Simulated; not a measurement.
# Ga2Ru2, r2SCAN: a self-consistent calculation at fixed positions

Program: an electronic-structure code (development build), plane waves with its own PAW datasets. The cell is strained, with displaced atoms. It was generated, and needn't be a real material.

## Input

Lengths are in Å, energies in eV and positions fractional. Keys for the starting density, mixing and convergence are left out.

```yaml
crystal:
  lattice:
    - [3.12297, 0.011676, -3.111765]
    - [0.021257, 2.900446, 0.00958]
    - [3.049008, 0.030837, 3.037803]
  atoms:
    - { symbol: Ga, position: [0.954198, 0.04958, 0.96021] }
    - { symbol: Ga, position: [0.491562, 0.009297, 0.530105] }
    - { symbol: Ru, position: [0.009315, 0.500024, 0.551228] }
    - { symbol: Ru, position: [0.498069, 0.529034, 0.02768] }
kpoints:
  mp_grid: { grid: [4, 6, 4], shift: [0.5, 0.5, 0.0] }
magnetization:
  spin_polarized: false
scf:
  occupations: { method: gaussian, width: 0.0639 }
  lower_state_search: "off"
hamiltonian:
  pseudopotentials: { kind: paw }
  xc: r2scan
basis:
  ecutwfc: 500
```

## Result

- Free energy: -19362.1848 eV per cell, -4840.5462 eV per atom (its zero depends on the PAW datasets)
- Energy extrapolated to zero smearing: -19362.1805 eV per cell
- Valence electrons: 58
- k-points at the start of the run: 48
- Spin: not polarised

Electrons near each atom are the smooth valence density's integral over a sphere (radii in Å: Ga 1.40, Ru 1.40). The spheres may overlap, only waves up to 11 Å⁻¹ are summed, and the values aren't ionic charges.

| Atom | Electrons |
|---|---|
| Ga 1 | 12.79 |
| Ga 2 | 12.47 |
| Ru 3 | 15.48 |
| Ru 4 | 15.37 |

Long-wave Fourier components of the smooth valence density, as the integral over the cell of the density times exp(-iG·r), in electrons:

| h k l | d, Å | Re | Im |
|---|---|---|---|
| 1 0 0 | 4.409 | -0.44 | 1.60 |
| 0 0 1 | 4.304 | 0.31 | 6.47 |
| 1 0 1 | 3.085 | -1.98 | 8.88 |
| 1 0 -1 | 3.074 | -1.17 | -1.88 |
| 0 1 0 | 2.900 | -1.26 | -1.57 |
| 1 1 0 | 2.429 | -0.13 | -1.04 |
| 0 1 1 | 2.422 | 0.32 | 1.68 |
| 1 -1 0 | 2.417 | -1.50 | 5.55 |
| 0 1 -1 | 2.389 | -1.55 | -2.77 |
| 2 0 0 | 2.204 | 27.1 | 4.23 |
| 0 0 2 | 2.152 | 24.4 | -5.25 |
| 1 1 1 | 2.128 | 26.1 | -4.28 |
| 1 -1 -1 | 2.117 | 25.7 | 8.53 |
| 1 1 -1 | 2.103 | 26.3 | 1.01 |

This state isn't known to be the ground state.
